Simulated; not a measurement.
# Al4As3SiO16, r2SCAN: a self-consistent calculation at fixed positions

Program: an electronic-structure code (development build), plane waves with its own PAW datasets. The cell is a crystal's, with a point defect. It was generated, and needn't be a real material.

## Input

Lengths are in Å, energies in eV and positions fractional. Keys for the starting density, mixing and convergence are left out.

```yaml
crystal:
  lattice:
    - [-2.497092, 7.375946, 3.314424]
    - [7.423518, -2.467623, 3.284292]
    - [2.462946, 2.433478, -3.283898]
  atoms:
    - { symbol: Al, position: [0.999582, 0.001783, 0.025128] }
    - { symbol: Al, position: [0.003703, 0.485225, 0.508675] }
    - { symbol: Al, position: [0.491468, 0.005709, 0.492087] }
    - { symbol: Al, position: [0.502613, 0.501407, 0.009671] }
    - { symbol: As, position: [0.112737, 0.377143, 0.00482] }
    - { symbol: As, position: [0.134119, 0.872246, 0.493576] }
    - { symbol: Si, position: [0.631225, 0.381207, 0.502685] }
    - { symbol: As, position: [0.627029, 0.875397, 0.008833] }
    - { symbol: O, position: [0.188821, 0.167713, 0.145728] }
    - { symbol: O, position: [0.189895, 0.678742, 0.642819] }
    - { symbol: O, position: [0.695694, 0.174563, 0.62567] }
    - { symbol: O, position: [0.679992, 0.670278, 0.143446] }
    - { symbol: O, position: [0.331526, 0.10037, 0.630616] }
    - { symbol: O, position: [0.320604, 0.574125, 0.132218] }
    - { symbol: O, position: [0.825889, 0.0756, 0.135675] }
    - { symbol: O, position: [0.821216, 0.577826, 0.653762] }
    - { symbol: O, position: [0.426836, 0.454809, 0.618081] }
    - { symbol: O, position: [0.41455, 0.926781, 0.11172] }
    - { symbol: O, position: [0.933924, 0.451863, 0.125126] }
    - { symbol: O, position: [0.931861, 0.948781, 0.599232] }
    - { symbol: O, position: [0.04649, 0.31122, 0.625474] }
    - { symbol: O, position: [0.061977, 0.808446, 0.104055] }
    - { symbol: O, position: [0.548228, 0.296734, 0.083706] }
    - { symbol: O, position: [0.567724, 0.812043, 0.601354] }
kpoints:
  mp_grid: { grid: [3, 3, 4], shift: [0.0, 0.5, 0.5] }
magnetization:
  spin_polarized: false
scf:
  occupations: { method: fermi_dirac }
  lower_state_search: "off"
hamiltonian:
  pseudopotentials: { kind: paw }
  xc: r2scan
basis:
  ecutwfc: 500
```

## Result

- Free energy: -26474.8142 eV per cell, -1103.1173 eV per atom (its zero depends on the PAW datasets)
- Energy extrapolated to zero smearing: -26474.6786 eV per cell
- Valence electrons: 157
- k-points at the start of the run: 18
- Spin: not polarised

Electrons near each atom are the smooth valence density's integral over a sphere (radii in Å: Al 1.40, As 1.40, Si 1.40, O 0.95). The spheres may overlap, only waves up to 11 Å⁻¹ are summed, and the values aren't ionic charges.

| Atom | Electrons |
|---|---|
| Al 1 | 2.94 |
| Al 2 | 3.14 |
| Al 3 | 2.60 |
| Al 4 | 2.97 |
| As 5 | 14.09 |
| As 6 | 13.93 |
| Si 7 | 2.99 |
| As 8 | 13.92 |
| O 9 | 5.51 |
| O 10 | 5.54 |
| O 11 | 5.52 |
| O 12 | 5.58 |
| O 13 | 5.46 |
| O 14 | 5.51 |
| O 15 | 5.55 |
| O 16 | 5.48 |
| O 17 | 5.48 |
| O 18 | 5.49 |
| O 19 | 5.57 |
| O 20 | 5.44 |
| O 21 | 5.66 |
| O 22 | 5.54 |
| O 23 | 5.48 |
| O 24 | 5.48 |

Long-wave Fourier components of the smooth valence density, as its integral over the cell times exp(-iG·r), in electrons:

| h k l | d, Å | Re | Im |
|---|---|---|---|
| 0 1 0 | 7.906 | 6.91 | 7.84 |
| 1 0 0 | 7.890 | 8.09 | -7.69 |
| 1 -1 0 | 6.987 | -1.78 | 11.1 |
| 1 1 0 | 4.787 | -9.40 | -1.28 |
| 0 0 1 | 4.765 | 10.3 | -1.28 |
| 1 -2 0 | 4.192 | -5.33 | -7.11 |
| 2 -1 0 | 4.185 | -12.3 | -3.72 |
| 0 1 1 | 4.171 | -5.99 | -8.60 |
| 1 0 1 | 4.150 | -7.25 | 6.05 |
| 1 0 -1 | 4.011 | -4.94 | 6.91 |
| 0 1 -1 | 3.997 | -9.43 | -4.04 |
| 0 2 0 | 3.953 | 2.72 | 27.2 |
| 1 -1 -1 | 3.953 | -0.08 | 31.0 |
| 2 0 0 | 3.945 | 4.58 | -29.8 |

This state isn't known to be the ground state.
